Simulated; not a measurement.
# Bi2CO5, r2SCAN: a self-consistent calculation at fixed positions

Program: an electronic-structure code (development build), plane waves with its own PAW datasets. The cell is strained, with displaced atoms. It was generated, and needn't be a real material.

## Input

Lengths are in Å, energies in eV and positions fractional. Keys for the starting density, mixing and convergence are left out.

```yaml
crystal:
  lattice:
    - [-0.000579, 3.851994, -0.033113]
    - [3.862605, -0.000579, -0.100778]
    - [2.109298, 1.984333, -6.759071]
  atoms:
    - { symbol: Bi, position: [0.996783, 0.003132, 0.003595] }
    - { symbol: Bi, position: [0.680395, 0.680951, 0.631601] }
    - { symbol: C, position: [0.335764, 0.334948, 0.328658] }
    - { symbol: O, position: [0.60784, 0.104985, 0.792448] }
    - { symbol: O, position: [0.102534, 0.602209, 0.801655] }
    - { symbol: O, position: [0.586638, 0.307841, 0.388243] }
    - { symbol: O, position: [0.018997, 0.298049, 0.388142] }
    - { symbol: O, position: [0.441664, 0.436898, 0.116052] }
kpoints:
  mp_grid: { grid: [5, 5, 3], shift: [0.5, 0.5, 0.0] }
magnetization:
  spin_polarized: false
scf:
  occupations: { method: fermi_dirac }
  lower_state_search: "off"
hamiltonian:
  pseudopotentials: { kind: paw }
  xc: r2scan
basis:
  ecutwfc: 500
```

## Result

- Free energy: -27909.4197 eV per cell, -3488.6775 eV per atom (its zero depends on the PAW datasets)
- Energy extrapolated to zero smearing: -27909.4145 eV per cell
- Valence electrons: 64
- k-points at the start of the run: 38
- Spin: not polarised

Electrons near each atom are the smooth valence density's integral over a sphere (radii in Å: Bi 1.40, C 1.06, O 0.95). The spheres may overlap, only waves up to 11 Å⁻¹ are summed, and the values aren't ionic charges.

| Atom | Electrons |
|---|---|
| Bi 1 | 12.49 |
| Bi 2 | 12.75 |
| C 3 | 6.71 |
| O 4 | 5.73 |
| O 5 | 5.72 |
| O 6 | 6.29 |
| O 7 | 6.28 |
| O 8 | 5.81 |

Long-wave Fourier components of the smooth valence density, as the integral over the cell of the density times exp(-iG·r), in electrons:

| h k l | d, Å | Re | Im |
|---|---|---|---|
| 0 0 1 | 6.684 | 1.36 | 5.82 |
| 0 1 1 | 3.760 | -4.05 | 4.24 |
| 1 0 1 | 3.718 | 0.68 | -6.99 |
| 1 0 0 | 3.684 | 0.24 | 6.97 |
| 0 1 0 | 3.656 | -3.82 | -5.31 |
| 0 0 2 | 3.342 | 1.04 | 2.73 |
| 0 1 2 | 2.996 | 22.5 | 1.79 |
| 1 0 2 | 2.939 | 13.5 | 7.50 |
| 1 0 -1 | 2.889 | 13.4 | -7.02 |
| 0 1 -1 | 2.844 | 21.7 | -1.69 |
| 1 -1 0 | 2.727 | 10.2 | 0.24 |
| 1 1 1 | 2.725 | 9.69 | 0.55 |
| 1 1 2 | 2.568 | 2.88 | -6.11 |
| 1 -1 -1 | 2.547 | 3.08 | 6.49 |

This state isn't known to be the ground state.
